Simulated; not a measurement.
# Cd2Cu2F8, BLYP: a self-consistent calculation at fixed positions

Program: an electronic-structure code (development build), plane waves with its own PAW datasets. The cell matches entry 4030528 of the Crystallography Open Database, at 0.977 times its volume per atom.

## Input

Lengths are in Å, energies in eV and positions fractional. Keys for the starting density, mixing and convergence are left out.

```yaml
crystal:
  lattice:
    - [0.0, 5.286734, 0.0]
    - [5.286734, 0.0, 0.0]
    - [2.643367, 2.643367, -5.120035]
  atoms:
    - { symbol: Cd, position: [0.25, 0.25, 0.5] }
    - { symbol: Cd, position: [0.75, 0.75, 0.5] }
    - { symbol: Cu, position: [0.5, 0.0, 0.0] }
    - { symbol: Cu, position: [0.0, 0.5, 0.0] }
    - { symbol: F, position: [0.8101, 0.3101, 0.746] }
    - { symbol: F, position: [0.3101, 0.4439, 0.746] }
    - { symbol: F, position: [0.4439, 0.9439, 0.746] }
    - { symbol: F, position: [0.9439, 0.8101, 0.746] }
    - { symbol: F, position: [0.6899, 0.5561, 0.254] }
    - { symbol: F, position: [0.1899, 0.6899, 0.254] }
    - { symbol: F, position: [0.0561, 0.1899, 0.254] }
    - { symbol: F, position: [0.5561, 0.0561, 0.254] }
kpoints:
  mp_grid: { grid: [4, 4, 4], shift: [0.0, 0.0, 0.0] }
magnetization:
  spin_polarized: false
scf:
  occupations: { method: cold, width: 0.1136 }
  lower_state_search: "off"
hamiltonian:
  pseudopotentials: { kind: paw }
  xc: blyp
basis:
  ecutwfc: 420
```

## Result

- Free energy: -36294.7963 eV per cell, -3024.5664 eV per atom (its zero depends on the PAW datasets)
- Energy extrapolated to zero smearing: -36294.7867 eV per cell
- Valence electrons: 134
- k-points at the start of the run: 13
- Spin: not polarised

Electrons near each atom are the smooth valence density's integral over a sphere (radii in Å: Cd 1.40, Cu 1.40, F 0.96). The spheres may overlap, only waves up to 11 Å⁻¹ are summed, and the values aren't ionic charges.

| Atom | Electrons |
|---|---|
| Cd 1 | 18.63 |
| Cd 2 | 18.63 |
| Cu 3 | 19.09 |
| Cu 4 | 19.09 |
| F 5 | 6.72 |
| F 6 | 6.72 |
| F 7 | 6.72 |
| F 8 | 6.72 |
| F 9 | 6.72 |
| F 10 | 6.72 |
| F 11 | 6.72 |
| F 12 | 6.72 |

Long-wave Fourier components of the smooth valence density, as its integral over the cell times exp(-iG·r), in electrons:

| h k l | d, Å | Re | Im |
|---|---|---|---|
| 0 0 1 | 5.120 | -1.43 | 0.00 |
| 1 1 1 | 3.738 | -9.04 | 0.00 |
| 1 -1 0 | 3.738 | -9.04 | 0.00 |
| 1 1 0 | 3.019 | -55.7 | 0.00 |
| 1 1 2 | 3.019 | -55.7 | 0.00 |
| 1 -1 1 | 3.019 | -55.7 | 0.00 |
| 1 -1 -1 | 3.019 | -55.7 | 0.00 |
| 0 2 1 | 2.643 | 24.6 | 0.00 |
| 2 0 1 | 2.643 | 24.6 | 0.00 |
| 0 0 2 | 2.560 | 11.0 | 0.00 |
| 0 2 0 | 2.349 | 3.71 | 0.00 |
| 0 2 2 | 2.349 | 3.71 | 0.00 |
| 2 0 0 | 2.349 | 3.71 | 0.00 |
| 2 0 2 | 2.349 | 3.71 | 0.00 |

This state isn't known to be the ground state.
